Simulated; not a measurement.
# Na2Br2, r2SCAN0: a self-consistent calculation at fixed positions

Program: an electronic-structure code (development build), plane waves with its own PAW datasets. The cell is strained, with displaced atoms. It was generated, and needn't be a real material.

## Input

Lengths are in Å, energies in eV and positions fractional. Keys for the starting density, mixing and convergence are left out.

```yaml
crystal:
  lattice:
    - [-2.976072, 5.94787, 2.960629]
    - [2.991456, -0.000745, 2.977505]
    - [2.989263, 2.979807, 0.001447]
  atoms:
    - { symbol: Na, position: [0.015928, 0.988029, 0.960133] }
    - { symbol: Na, position: [0.489264, 0.483907, 0.963069] }
    - { symbol: Br, position: [0.24137, 0.733871, 0.562904] }
    - { symbol: Br, position: [0.742162, 0.329657, 0.4981] }
kpoints:
  mp_grid: { grid: [2, 3, 3], shift: [0, 0, 0] }
magnetization:
  spin_polarized: false
scf:
  occupations: { method: gaussian, width: 0.0527 }
hamiltonian:
  pseudopotentials: { kind: paw }
  xc: r2scan0
basis:
  ecutwfc: 500
```

## Result

The hybrid ran on the mesh above. Its free energy and density were then corrected to a 3×5×5 mesh, by adding the change that an r2SCAN run showed between the two meshes.

- Free energy: -8568.3781 eV per cell, -2142.0945 eV per atom (its zero depends on the PAW datasets)
- Valence electrons: 32
- k-points at the start of the run: 10
- Spin: not polarised

Electrons near each atom are the smooth valence density's integral over a sphere (radii in Å: Na 1.40, Br 1.40). The spheres may overlap, only waves up to 11 Å⁻¹ are summed, and the values aren't ionic charges.

| Atom | Electrons |
|---|---|
| Na 1 | 8.27 |
| Na 2 | 8.28 |
| Br 3 | 6.18 |
| Br 4 | 6.16 |

Long-wave Fourier components of the smooth valence density, as the integral over the cell of the density times exp(-iG·r), in electrons:

| h k l | d, Å | Re | Im |
|---|---|---|---|
| 1 0 0 | 6.862 | 0.01 | -1.33 |
| 0 1 1 | 3.604 | 0.72 | -0.35 |
| 1 0 1 | 3.594 | 1.79 | -1.25 |
| 0 1 0 | 3.592 | -2.25 | 0.28 |
| 1 -1 0 | 3.444 | 7.11 | -3.23 |
| 1 1 1 | 3.443 | 6.40 | 6.78 |
| 0 0 1 | 3.441 | 6.56 | 4.75 |
| 2 0 0 | 3.431 | 6.52 | -1.21 |
| 1 -1 -1 | 2.986 | 17.6 | -2.03 |
| 2 0 1 | 2.977 | 18.4 | 2.22 |
| 1 1 0 | 2.973 | 18.5 | 0.15 |
| 2 -1 0 | 2.736 | 1.09 | -1.54 |
| 1 0 -1 | 2.732 | -1.26 | -1.38 |
| 2 1 1 | 2.730 | 0.18 | -1.95 |

This state isn't known to be the ground state.
